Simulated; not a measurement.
# ITe4SnRb2, PBE: a self-consistent calculation at fixed positions

Program: an electronic-structure code (development build), plane waves with its own PAW datasets. The cell is a crystal's, with a point defect. It was generated, and needn't be a real material.

## Input

Lengths are in Å, energies in eV and positions fractional. Keys for the starting density, mixing and convergence are left out.

```yaml
crystal:
  lattice:
    - [-4.532999, 4.406342, 3.804436]
    - [4.526455, -4.329545, 3.70508]
    - [4.594358, 4.390904, -3.712882]
  atoms:
    - { symbol: I, position: [0.990814, 0.002267, 0.012777] }
    - { symbol: Te, position: [0.426095, 0.430823, 0.377978] }
    - { symbol: Te, position: [0.60433, 0.946698, 0.01193] }
    - { symbol: Te, position: [0.054885, 0.089674, 0.667065] }
    - { symbol: Te, position: [0.90179, 0.557218, 0.966996] }
    - { symbol: Sn, position: [0.516872, 0.478456, 0.004305] }
    - { symbol: Rb, position: [0.990806, 0.485384, 0.494966] }
    - { symbol: Rb, position: [0.488621, 0.002431, 0.446901] }
kpoints:
  mp_grid: { grid: [3, 3, 3], shift: [0.5, 0.0, 0.5] }
magnetization:
  spin_polarized: false
scf:
  occupations: { method: fermi_dirac }
  lower_state_search: "off"
hamiltonian:
  pseudopotentials: { kind: paw }
  xc: pbe
basis:
  ecutwfc: 420
```

## Result

- Free energy: -47992.5340 eV per cell, -5999.0667 eV per atom (its zero depends on the PAW datasets)
- Energy extrapolated to zero smearing: -47992.4329 eV per cell
- Valence electrons: 113
- k-points at the start of the run: 14
- Spin: not polarised

Electrons near each atom are the smooth valence density's integral over a sphere (radii in Å: I 1.40, Te 1.40, Sn 1.40, Rb 1.40). The spheres may overlap, only waves up to 11 Å⁻¹ are summed, and the values aren't ionic charges.

| Atom | Electrons |
|---|---|
| I 1 | 15.09 |
| Te 2 | 14.06 |
| Te 3 | 14.09 |
| Te 4 | 14.07 |
| Te 5 | 14.13 |
| Sn 6 | 12.14 |
| Rb 7 | 7.46 |
| Rb 8 | 7.47 |

Long-wave Fourier components of the smooth valence density, as its integral over the cell times exp(-iG·r), in electrons:

| h k l | d, Å | Re | Im |
|---|---|---|---|
| 0 0 1 | 6.375 | 23.2 | 0.13 |
| 1 -1 0 | 6.288 | 24.1 | 1.37 |
| 1 0 -1 | 5.802 | 6.13 | 0.90 |
| 0 1 0 | 5.791 | 1.99 | -6.32 |
| 1 0 0 | 5.770 | 3.64 | 7.45 |
| 0 1 -1 | 5.653 | 4.96 | 3.75 |
| 1 -1 -1 | 4.560 | 5.91 | -4.42 |
| 1 -1 1 | 4.398 | 7.05 | -0.79 |
| 1 1 -1 | 3.754 | -12.4 | 0.31 |
| 0 1 1 | 3.591 | 6.48 | 22.3 |
| 1 0 -2 | 3.567 | -3.23 | 33.2 |
| 2 -1 -1 | 3.565 | 4.38 | -26.8 |
| 1 0 1 | 3.545 | 2.86 | 38.1 |
| 1 -2 0 | 3.532 | 0.41 | 35.7 |

This state isn't known to be the ground state.
